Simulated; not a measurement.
# Pt3BPr, PBE: a self-consistent calculation at fixed positions

Program: an electronic-structure code (development build), plane waves with its own PAW datasets. The cell is disordered. It was generated, and needn't be a real material.

## Input

Lengths are in Å, energies in eV and positions fractional. Keys for the starting density, mixing and convergence are left out.

```yaml
crystal:
  lattice:
    - [5.030119, 0.011671, 1.338007]
    - [-0.956209, 4.600221, 1.238722]
    - [0.676947, 0.221158, 4.241181]
  atoms:
    - { symbol: Pt, position: [0.581795, 0.914366, 0.2443] }
    - { symbol: Pt, position: [0.126399, 0.95192, 0.156341] }
    - { symbol: B, position: [0.602458, 0.767784, 0.776059] }
    - { symbol: Pr, position: [0.00692, 0.507827, 0.845944] }
    - { symbol: Pt, position: [0.566812, 0.339844, 0.61163] }
kpoints:
  mp_grid: { grid: [4, 4, 5], shift: [0.0, 0.5, 0.5] }
magnetization:
  spin_polarized: false
scf:
  occupations: { method: fermi_dirac }
  lower_state_search: "off"
hamiltonian:
  pseudopotentials: { kind: paw }
  xc: pbe
basis:
  ecutwfc: 420
```

## Result

- Free energy: -44660.7874 eV per cell, -8932.1575 eV per atom (its zero depends on the PAW datasets)
- Energy extrapolated to zero smearing: -44660.5796 eV per cell
- Valence electrons: 70
- k-points at the start of the run: 40
- Spin: not polarised

Electrons near each atom are the smooth valence density's integral over a sphere (radii in Å: Pt 1.40, B 1.15, Pr 1.40). The spheres may overlap, only waves up to 11 Å⁻¹ are summed, and the values aren't ionic charges.

| Atom | Electrons |
|---|---|
| Pt 1 | 17.14 |
| Pt 2 | 17.09 |
| B 3 | 2.54 |
| Pr 4 | 10.54 |
| Pt 5 | 17.01 |

Long-wave Fourier components of the smooth valence density, as its integral over the cell times exp(-iG·r), in electrons:

| h k l | d, Å | Re | Im |
|---|---|---|---|
| 1 0 0 | 4.590 | -8.50 | 3.57 |
| 0 1 0 | 4.515 | 9.81 | 2.01 |
| 1 0 1 | 3.864 | 12.3 | -8.20 |
| 1 -1 0 | 3.750 | -4.95 | -11.7 |
| 0 0 1 | 3.680 | 2.19 | -7.50 |
| 0 1 1 | 3.522 | 22.3 | -19.4 |
| 1 1 1 | 3.176 | -13.9 | -4.42 |
| 1 1 0 | 2.864 | 1.61 | 0.20 |
| 1 -1 1 | 2.743 | 5.31 | 1.68 |
| 2 0 1 | 2.540 | -11.9 | 2.45 |
| 1 -1 -1 | 2.524 | -7.23 | 3.86 |
| 0 1 -1 | 2.460 | -4.17 | 28.0 |
| 1 0 -1 | 2.386 | 14.3 | -5.67 |
| 0 2 1 | 2.322 | 14.5 | -12.2 |

This state isn't known to be the ground state.
